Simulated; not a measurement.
# N6Mg6Ga2, a composed functional: a self-consistent calculation at fixed positions

Program: an electronic-structure code (development build), plane waves with its own PAW datasets. The cell is disordered. It was generated, and needn't be a real material.

## Input

Lengths are in Å, energies in eV and positions fractional. Keys for the starting density, mixing and convergence are left out.

```yaml
crystal:
  lattice:
    - [6.039695, 0.952355, 0.842477]
    - [-0.21255, 5.638398, 1.169317]
    - [0.78149, 0.676356, 6.613212]
  atoms:
    - { symbol: "N", position: [0.599495, 0.819281, 0.415587] }
    - { symbol: "N", position: [0.134834, 0.899686, 0.225008] }
    - { symbol: "N", position: [0.830818, 0.042076, 0.255173] }
    - { symbol: "N", position: [0.874763, 0.022722, 0.552342] }
    - { symbol: "N", position: [0.77088, 0.374716, 0.03772] }
    - { symbol: "N", position: [0.069839, 0.222487, 0.267264] }
    - { symbol: Mg, position: [0.203504, 0.740402, 0.579534] }
    - { symbol: Mg, position: [0.963395, 0.740578, 0.011305] }
    - { symbol: Mg, position: [0.453755, 0.645995, 0.113366] }
    - { symbol: Mg, position: [0.128221, 0.221125, 0.897089] }
    - { symbol: Mg, position: [0.460541, 0.131436, 0.148722] }
    - { symbol: Mg, position: [0.738074, 0.428987, 0.411098] }
    - { symbol: Ga, position: [0.744045, 0.650878, 0.720335] }
    - { symbol: Ga, position: [0.469393, 0.061416, 0.624393] }
kpoints:
  mp_grid: { grid: [3, 4, 3], shift: [0.0, 0.5, 0.5] }
magnetization:
  spin_polarized: false
scf:
  occupations: { method: fermi_dirac, width: 0.075 }
  lower_state_search: "off"
hamiltonian:
  pseudopotentials: { kind: paw }
  xc:
    exchange: { pbe: { weight: 1.0, kappa: 0.697, mu: 0.1932 } }
    correlation: { pbe: { weight: 1.0, beta: 0.0366 } }
basis:
  ecutwfc: 420
```

## Result

- Free energy: -21382.8047 eV per cell, -1527.3432 eV per atom (its zero depends on the PAW datasets)
- Energy extrapolated to zero smearing: -21382.7490 eV per cell
- Valence electrons: 116
- k-points at the start of the run: 18
- Spin: not polarised

Electrons near each atom are the smooth valence density's integral over a sphere (radii in Å: N 1.02, Mg 1.40, Ga 1.40). The spheres may overlap, only waves up to 11 Å⁻¹ are summed, and the values aren't ionic charges.

| Atom | Electrons |
|---|---|
| N 1 | 4.62 |
| N 2 | 4.57 |
| N 3 | 4.41 |
| N 4 | 4.47 |
| N 5 | 4.58 |
| N 6 | 4.49 |
| Mg 7 | 8.91 |
| Mg 8 | 8.88 |
| Mg 9 | 8.91 |
| Mg 10 | 8.95 |
| Mg 11 | 8.97 |
| Mg 12 | 9.01 |
| Ga 13 | 12.02 |
| Ga 14 | 12.01 |

Long-wave Fourier components of the smooth valence density, as its integral over the cell times exp(-iG·r), in electrons:

| h k l | d, Å | Re | Im |
|---|---|---|---|
| 0 0 1 | 6.216 | -1.57 | -4.40 |
| 1 0 0 | 5.937 | -2.82 | 9.62 |
| 0 1 0 | 5.492 | 8.93 | 7.85 |
| 1 0 1 | 4.909 | 8.15 | -5.79 |
| 0 1 1 | 4.809 | -15.4 | -7.39 |
| 1 1 1 | 4.281 | -2.87 | -17.8 |
| 1 1 0 | 4.180 | -6.42 | -12.7 |
| 1 -1 0 | 3.898 | -0.25 | -15.8 |
| 1 0 -1 | 3.863 | 8.53 | -9.42 |
| 0 1 -1 | 3.656 | 1.00 | -2.04 |
| 1 -1 -1 | 3.358 | 7.57 | -2.38 |
| 1 -1 1 | 3.249 | 18.4 | 3.14 |
| 0 0 2 | 3.108 | 4.11 | -21.1 |
| 1 1 2 | 3.106 | 24.8 | 6.16 |

This state isn't known to be the ground state.
